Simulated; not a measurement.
# P2Zn2Yb, PBE: a self-consistent calculation at fixed positions

Program: an electronic-structure code (development build), plane waves with its own PAW datasets. The cell is a crystal's, with a point defect. It was generated, and needn't be a real material.

## Input

Lengths are in Å, energies in eV and positions fractional. Keys for the starting density, mixing and convergence are left out.

```yaml
crystal:
  lattice:
    - [2.038249, 3.552734, -0.007164]
    - [-2.057838, 3.564043, 0.01067]
    - [-0.029806, 0.003383, 6.774541]
  atoms:
    - { symbol: P, position: [0.31837, 0.308804, 0.668746] }
    - { symbol: Zn, position: [0.705927, 0.617928, 0.359829] }
    - { symbol: Zn, position: [0.354676, 0.355261, 0.260736] }
    - { symbol: P, position: [0.68474, 0.645089, 0.732783] }
    - { symbol: Yb, position: [0.00631, 0.987285, 0.011397] }
kpoints:
  mp_grid: { grid: [5, 5, 3], shift: [0.0, 0.5, 0.0] }
magnetization:
  spin_polarized: false
scf:
  occupations: { method: fermi_dirac }
  lower_state_search: "off"
hamiltonian:
  pseudopotentials: { kind: paw }
  xc: pbe
basis:
  ecutwfc: 420
```

## Result

- Free energy: -21944.8641 eV per cell, -4388.9728 eV per atom (its zero depends on the PAW datasets)
- Energy extrapolated to zero smearing: -21944.8085 eV per cell
- Valence electrons: 58
- k-points at the start of the run: 38
- Spin: not polarised

Electrons near each atom are the smooth valence density's integral over a sphere (radii in Å: P 1.39, Zn 1.40, Yb 1.40). The spheres may overlap, only waves up to 11 Å⁻¹ are summed, and the values aren't ionic charges.

| Atom | Electrons |
|---|---|
| P 1 | 4.46 |
| Zn 2 | 11.34 |
| Zn 3 | 11.46 |
| P 4 | 4.64 |
| Yb 5 | 22.02 |

Long-wave Fourier components of the smooth valence density, as its integral over the cell times exp(-iG·r), in electrons:

| h k l | d, Å | Re | Im |
|---|---|---|---|
| 0 0 1 | 6.774 | 11.6 | -13.5 |
| 0 1 0 | 3.558 | 3.12 | 0.06 |
| 1 1 0 | 3.558 | 8.76 | 1.01 |
| 1 0 0 | 3.542 | 7.89 | 0.89 |
| 0 0 2 | 3.387 | 3.45 | 5.12 |
| 0 1 1 | 3.161 | 19.5 | 6.05 |
| 1 1 1 | 3.151 | 23.1 | 6.33 |
| 1 1 -1 | 3.149 | 17.2 | 2.76 |
| 1 0 -1 | 3.148 | 19.8 | -9.23 |
| 0 1 -1 | 3.140 | 23.7 | -8.44 |
| 1 0 1 | 3.129 | 18.3 | -0.38 |
| 0 1 2 | 2.463 | 16.0 | -1.91 |
| 1 0 -2 | 2.457 | 26.6 | 7.65 |
| 1 1 2 | 2.454 | 23.6 | -9.66 |

This state isn't known to be the ground state.
